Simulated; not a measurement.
# CN, PBE: a self-consistent calculation at fixed positions

Program: an electronic-structure code (development build), plane waves with its own PAW datasets. The system is an isolated atom, molecule or cluster in a periodic box.

## Input

Lengths are in Å, energies in eV and positions fractional. Keys for the starting density, mixing and convergence are left out.

```yaml
crystal:
  lattice:
    - [11.517895, 0.0, 0.0]
    - [0.0, 11.517895, 0.0]
    - [0.0, 0.0, 11.517895]
  atoms:
    - { symbol: C, position: [0.5, 0.5, 0.438362962], spin: 0.5 }
    - { symbol: "N", position: [0.5, 0.5, 0.561637038], spin: 0.5 }
kpoints:
  mp_grid: { grid: [1, 1, 1], shift: [0.0, 0.0, 0.0] }
magnetization:
  spin_polarized: true
scf:
  occupations: { method: fermi_dirac }
hamiltonian:
  pseudopotentials: { kind: paw }
  xc: pbe
basis:
  ecutwfc: 420
```

## Result

- Free energy: -628.5162 eV per cell, -314.2581 eV per atom (its zero depends on the PAW datasets)
- Energy extrapolated to zero smearing: -628.4787 eV per cell
- Valence electrons: 9
- k-points at the start of the run: 1
- Spin: collinear
- Total spin moment of the cell: about 1.0 μB

Electrons near each atom are the smooth valence density's integral over a sphere (radii in Å: C 1.06, N 1.02). The spheres may overlap, only waves up to 11 Å⁻¹ are summed, and the values aren't ionic charges. The spin moments are the program's own, from other spheres that don't overlap.

| Atom | Electrons | Spin moment, μB |
|---|---|---|
| C 1 | 3.47 | 0.24 |
| N 2 | 4.56 | 0.21 |

Long-wave Fourier components of the smooth valence density, as its integral over the cell times exp(-iG·r), in electrons:

| h k l | d, Å | Re | Im |
|---|---|---|---|
| 0 0 1 | 11.518 | -8.04 | 0.48 |
| 0 1 0 | 11.518 | -8.65 | 0.00 |
| 1 0 0 | 11.518 | -8.65 | 0.00 |
| 0 1 1 | 8.144 | 7.73 | -0.47 |
| 0 1 -1 | 8.144 | 7.73 | 0.47 |
| 1 0 1 | 8.144 | 7.73 | -0.47 |
| 1 0 -1 | 8.144 | 7.73 | 0.47 |
| 1 1 0 | 8.144 | 8.32 | 0.00 |
| 1 -1 0 | 8.144 | 8.32 | 0.00 |
| 1 1 1 | 6.650 | -7.44 | 0.47 |
| 1 1 -1 | 6.650 | -7.44 | -0.47 |
| 1 -1 1 | 6.650 | -7.44 | 0.47 |
| 1 -1 -1 | 6.650 | -7.44 | -0.47 |
| 0 0 2 | 5.759 | 5.60 | -0.88 |

This state isn't known to be the ground state.
